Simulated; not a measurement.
# CeAlF3Cl, r2SCAN: a self-consistent calculation at fixed positions

Program: an electronic-structure code (development build), plane waves with its own PAW datasets. The cell is a crystal's, with a point defect. It was generated, and needn't be a real material.

## Input

Lengths are in Å, energies in eV and positions fractional. Keys for the starting density, mixing and convergence are left out.

```yaml
crystal:
  lattice:
    - [3.850368, 0.032061, 0.013808]
    - [0.032061, 3.811153, 0.0195]
    - [0.024364, 0.034409, 6.958351]
  atoms:
    - { symbol: Ce, position: [0.006909, 0.007846, 0.00075] }
    - { symbol: Al, position: [0.505093, 0.486157, 0.502202] }
    - { symbol: F, position: [0.50184, 0.980662, 0.498401] }
    - { symbol: Cl, position: [0.988471, 0.502899, 0.491901] }
    - { symbol: F, position: [0.484874, 0.506638, 0.215371] }
    - { symbol: F, position: [0.489088, 0.484695, 0.779691] }
kpoints:
  mp_grid: { grid: [5, 5, 3], shift: [0.0, 0.0, 0.0] }
magnetization:
  spin_polarized: false
scf:
  occupations: { method: fermi_dirac }
  lower_state_search: standard
hamiltonian:
  pseudopotentials: { kind: paw }
  xc: r2scan
basis:
  ecutwfc: 500
```

## Result

- Free energy: -10646.8233 eV per cell, -1774.4706 eV per atom (its zero depends on the PAW datasets)
- Energy extrapolated to zero smearing: -10646.6802 eV per cell
- Valence electrons: 43
- k-points at the start of the run: 38
- Spin: not polarised

Electrons near each atom are the smooth valence density's integral over a sphere (radii in Å: Ce 1.40, Al 1.40, F 0.96, Cl 1.28). The spheres may overlap, only waves up to 11 Å⁻¹ are summed, and the values aren't ionic charges.

| Atom | Electrons |
|---|---|
| Ce 1 | 9.34 |
| Al 2 | 3.98 |
| F 3 | 6.82 |
| Cl 4 | 6.67 |
| F 5 | 6.72 |
| F 6 | 6.73 |

Long-wave Fourier components of the smooth valence density, as its integral over the cell times exp(-iG·r), in electrons:

| h k l | d, Å | Re | Im |
|---|---|---|---|
| 0 0 1 | 6.958 | -2.35 | -0.36 |
| 1 0 0 | 3.850 | -8.10 | -0.81 |
| 0 1 0 | 3.811 | -5.26 | 0.10 |
| 0 0 2 | 3.479 | 6.02 | 0.12 |
| 1 0 1 | 3.379 | 5.40 | -1.07 |
| 1 0 -1 | 3.359 | 5.64 | -0.61 |
| 0 1 1 | 3.356 | 2.89 | -0.94 |
| 0 1 -1 | 3.328 | 1.20 | -1.13 |
| 1 1 0 | 2.731 | 6.01 | 0.00 |
| 1 -1 0 | 2.686 | 5.97 | 0.95 |
| 1 0 2 | 2.590 | 10.4 | 1.35 |
| 0 1 2 | 2.582 | 15.1 | 0.83 |
| 1 0 -2 | 2.572 | 10.5 | 0.47 |
| 0 1 -2 | 2.557 | 14.5 | 0.63 |

This state isn't known to be the ground state.
